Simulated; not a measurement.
# Sc2Mg4As4, r2SCAN: a self-consistent calculation at fixed positions

Program: an electronic-structure code (development build), plane waves with its own PAW datasets. The cell is disordered. It was generated, and needn't be a real material.

## Input

Lengths are in Å, energies in eV and positions fractional. Keys for the starting density, mixing and convergence are left out.

```yaml
crystal:
  lattice:
    - [4.934912, 1.084528, -1.056978]
    - [-0.42995, 6.298977, 0.524458]
    - [1.337906, 0.424703, 7.282218]
  atoms:
    - { symbol: Sc, position: [0.594706, 0.883327, 0.001181] }
    - { symbol: Sc, position: [0.201701, 0.539844, 0.697489] }
    - { symbol: Mg, position: [0.056905, 0.085993, 0.825222] }
    - { symbol: Mg, position: [0.709218, 0.875413, 0.589796] }
    - { symbol: Mg, position: [0.956117, 0.071679, 0.266089] }
    - { symbol: Mg, position: [0.72115, 0.341516, 0.531665] }
    - { symbol: As, position: [0.36668, 0.739475, 0.347043] }
    - { symbol: As, position: [0.720708, 0.44934, 0.887391] }
    - { symbol: As, position: [0.011357, 0.507428, 0.244677] }
    - { symbol: As, position: [0.460233, 0.291472, 0.165482] }
kpoints:
  mp_grid: { grid: [4, 3, 3], shift: [0.0, 0.5, 0.0] }
magnetization:
  spin_polarized: false
scf:
  occupations: { method: fermi_dirac }
  lower_state_search: "off"
hamiltonian:
  pseudopotentials: { kind: paw }
  xc: r2scan
basis:
  ecutwfc: 500
```

## Result

- Free energy: -31445.7547 eV per cell, -3144.5755 eV per atom (its zero depends on the PAW datasets)
- Energy extrapolated to zero smearing: -31445.6462 eV per cell
- Valence electrons: 122
- k-points at the start of the run: 19
- Spin: not polarised

Electrons near each atom are the smooth valence density's integral over a sphere (radii in Å: Sc 1.40, Mg 1.40, As 1.40). The spheres may overlap, only waves up to 11 Å⁻¹ are summed, and the values aren't ionic charges.

| Atom | Electrons |
|---|---|
| Sc 1 | 9.31 |
| Sc 2 | 9.32 |
| Mg 3 | 8.90 |
| Mg 4 | 8.87 |
| Mg 5 | 8.87 |
| Mg 6 | 8.91 |
| As 7 | 14.01 |
| As 8 | 14.04 |
| As 9 | 13.90 |
| As 10 | 13.94 |

Long-wave Fourier components of the smooth valence density, as its integral over the cell times exp(-iG·r), in electrons:

| h k l | d, Å | Re | Im |
|---|---|---|---|
| 0 0 1 | 7.353 | 3.12 | -13.2 |
| 0 1 0 | 6.231 | -15.4 | -4.30 |
| 1 0 0 | 5.117 | -2.65 | 11.6 |
| 0 1 1 | 5.089 | -0.20 | -9.58 |
| 0 1 -1 | 4.477 | 0.58 | -12.6 |
| 1 0 -1 | 4.267 | 8.33 | 0.44 |
| 1 1 0 | 4.234 | 8.74 | -4.56 |
| 1 0 1 | 4.137 | -16.3 | 6.70 |
| 1 1 1 | 3.769 | -0.94 | -2.37 |
| 1 -1 0 | 3.724 | -9.31 | 8.35 |
| 0 0 2 | 3.677 | -19.1 | 4.47 |
| 1 1 -1 | 3.577 | -15.6 | -5.59 |
| 1 -1 -1 | 3.467 | 8.85 | -23.4 |
| 0 1 2 | 3.362 | 0.64 | 5.01 |

This state isn't known to be the ground state.
